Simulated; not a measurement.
# As4Mo4Ru4, r2SCAN: a self-consistent calculation at fixed positions

Program: an electronic-structure code (development build), plane waves with its own PAW datasets. The cell is a known structure type with other elements put in, then strained and with its atoms displaced. It was generated, and needn't be a real material.

## Input

Lengths are in Å, energies in eV and positions fractional. Keys for the starting density, mixing and convergence are left out.

```yaml
crystal:
  lattice:
    - [6.147988, -0.031863, 0.013095]
    - [-0.020343, 3.879421, -0.042625]
    - [0.015066, -0.076813, 7.037455]
  atoms:
    - { symbol: As, position: [0.757027, 0.256696, 0.395618] }
    - { symbol: As, position: [0.734396, 0.73832, 0.883371] }
    - { symbol: As, position: [0.250764, 0.239987, 0.117164] }
    - { symbol: As, position: [0.243626, 0.736476, 0.637972] }
    - { symbol: Mo, position: [0.033638, 0.210937, 0.837953] }
    - { symbol: Mo, position: [0.448415, 0.719492, 0.318277] }
    - { symbol: Mo, position: [0.538562, 0.271212, 0.689466] }
    - { symbol: Mo, position: [0.99736, 0.76319, 0.159207] }
    - { symbol: Ru, position: [0.12692, 0.271102, 0.430466] }
    - { symbol: Ru, position: [0.368997, 0.747689, 0.926524] }
    - { symbol: Ru, position: [0.643715, 0.260226, 0.057904] }
    - { symbol: Ru, position: [0.856077, 0.724032, 0.578773] }
kpoints:
  mp_grid: { grid: [3, 5, 3], shift: [0.0, 0.0, 0.5] }
magnetization:
  spin_polarized: false
scf:
  occupations: { method: fermi_dirac }
  lower_state_search: "off"
hamiltonian:
  pseudopotentials: { kind: paw }
  xc: r2scan
basis:
  ecutwfc: 500
```

## Result

- Free energy: -62890.9841 eV per cell, -5240.9153 eV per atom (its zero depends on the PAW datasets)
- Energy extrapolated to zero smearing: -62890.8437 eV per cell
- Valence electrons: 180
- k-points at the start of the run: 23
- Spin: not polarised

Electrons near each atom are the smooth valence density's integral over a sphere (radii in Å: As 1.40, Mo 1.40, Ru 1.40). The spheres may overlap, only waves up to 11 Å⁻¹ are summed, and the values aren't ionic charges.

| Atom | Electrons |
|---|---|
| As 1 | 14.98 |
| As 2 | 15.34 |
| As 3 | 15.20 |
| As 4 | 15.08 |
| Mo 5 | 12.86 |
| Mo 6 | 12.67 |
| Mo 7 | 12.87 |
| Mo 8 | 12.81 |
| Ru 9 | 15.73 |
| Ru 10 | 16.03 |
| Ru 11 | 15.73 |
| Ru 12 | 15.81 |

Long-wave Fourier components of the smooth valence density, as its integral over the cell times exp(-iG·r), in electrons:

| h k l | d, Å | Re | Im |
|---|---|---|---|
| 0 0 1 | 7.036 | 4.71 | 4.48 |
| 1 0 0 | 6.148 | 0.74 | -1.60 |
| 1 0 1 | 4.639 | -16.6 | -4.38 |
| 1 0 -1 | 4.620 | -8.69 | 0.35 |
| 0 1 0 | 3.879 | -5.99 | 0.08 |
| 0 0 2 | 3.518 | 11.3 | 0.95 |
| 0 1 -1 | 3.429 | 23.0 | 1.26 |
| 0 1 1 | 3.366 | -11.8 | 1.59 |
| 1 -1 0 | 3.296 | 0.68 | -0.09 |
| 1 1 0 | 3.265 | 7.05 | -3.82 |
| 2 0 0 | 3.074 | -17.7 | -3.81 |
| 1 0 2 | 3.059 | -9.49 | 3.78 |
| 1 0 -2 | 3.048 | 15.1 | 9.13 |
| 1 -1 1 | 3.009 | 10.3 | -1.25 |

This state isn't known to be the ground state.
